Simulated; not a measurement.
# O10V4Li2, r2SCAN: a self-consistent calculation at fixed positions

Program: an electronic-structure code (development build), plane waves with its own PAW datasets. The cell matches entry 1529744 of the Crystallography Open Database, at 1.000 times its volume per atom.

## Input

Lengths are in Å, energies in eV and positions fractional. Keys for the starting density, mixing and convergence are left out.

```yaml
crystal:
  lattice:
    - [-11.2423, 0.0, 0.0]
    - [0.0, -4.9527, 1.8009]
    - [0.0, 4.9527, 1.8009]
  atoms:
    - { symbol: O, position: [0.8731, 0.9536, 0.0464] }
    - { symbol: O, position: [0.1269, 0.0464, 0.9536] }
    - { symbol: O, position: [0.3731, 0.0464, 0.9536] }
    - { symbol: O, position: [0.6269, 0.9536, 0.0464] }
    - { symbol: V, position: [0.599, 0.794, 0.206] }
    - { symbol: V, position: [0.401, 0.206, 0.794] }
    - { symbol: V, position: [0.099, 0.206, 0.794] }
    - { symbol: V, position: [0.901, 0.794, 0.206] }
    - { symbol: O, position: [0.9271, 0.2374, 0.7626] }
    - { symbol: O, position: [0.0729, 0.7626, 0.2374] }
    - { symbol: O, position: [0.4271, 0.7626, 0.2374] }
    - { symbol: O, position: [0.5729, 0.2374, 0.7626] }
    - { symbol: Li, position: [0.25, 0.891, 0.109] }
    - { symbol: Li, position: [0.75, 0.109, 0.891] }
    - { symbol: O, position: [0.75, 0.7145, 0.2855] }
    - { symbol: O, position: [0.25, 0.2855, 0.7145] }
kpoints:
  mp_grid: { grid: [2, 5, 5], shift: [0.5, 0.5, 0.5] }
magnetization:
  spin_polarized: false
scf:
  occupations: { method: cold, width: 0.0114 }
  lower_state_search: "off"
hamiltonian:
  pseudopotentials: { kind: paw }
  xc: r2scan
basis:
  ecutwfc: 500
```

## Result

- Free energy: -17778.7073 eV per cell, -1111.1692 eV per atom (its zero depends on the PAW datasets)
- Energy extrapolated to zero smearing: -17778.7071 eV per cell
- Valence electrons: 118
- k-points at the start of the run: 9
- Spin: not polarised

Electrons near each atom are the smooth valence density's integral over a sphere (radii in Å: O 0.95, V 1.40, Li 1.40). The spheres may overlap, only waves up to 11 Å⁻¹ are summed, and the values aren't ionic charges.

| Atom | Electrons |
|---|---|
| O 1 | 5.73 |
| O 2 | 5.73 |
| O 3 | 5.73 |
| O 4 | 5.73 |
| V 5 | 14.05 |
| V 6 | 14.05 |
| V 7 | 14.05 |
| V 8 | 14.05 |
| O 9 | 5.81 |
| O 10 | 5.81 |
| O 11 | 5.81 |
| O 12 | 5.81 |
| Li 13 | 3.09 |
| Li 14 | 3.09 |
| O 15 | 5.76 |
| O 16 | 5.76 |

Long-wave Fourier components of the smooth valence density, as its integral over the cell times exp(-iG·r), in electrons:

| h k l | d, Å | Re | Im |
|---|---|---|---|
| 2 0 0 | 5.621 | 11.0 | 0.00 |
| 0 1 -1 | 4.953 | -48.0 | 0.00 |
| 1 1 -1 | 4.532 | -10.4 | 0.00 |
| 1 -1 1 | 4.532 | 10.4 | 0.00 |
| 2 1 -1 | 3.716 | -14.2 | 0.00 |
| 2 -1 1 | 3.716 | -14.2 | 0.00 |
| 0 0 1 | 3.385 | 30.5 | 0.00 |
| 0 1 0 | 3.385 | 30.5 | 0.00 |
| 1 0 1 | 3.241 | 21.5 | 0.00 |
| 1 0 -1 | 3.241 | -21.5 | 0.00 |
| 1 1 0 | 3.241 | -21.5 | 0.00 |
| 1 -1 0 | 3.241 | 21.5 | 0.00 |
| 3 1 -1 | 2.988 | -28.0 | 0.00 |
| 3 -1 1 | 2.988 | 28.0 | 0.00 |

This state isn't known to be the ground state.
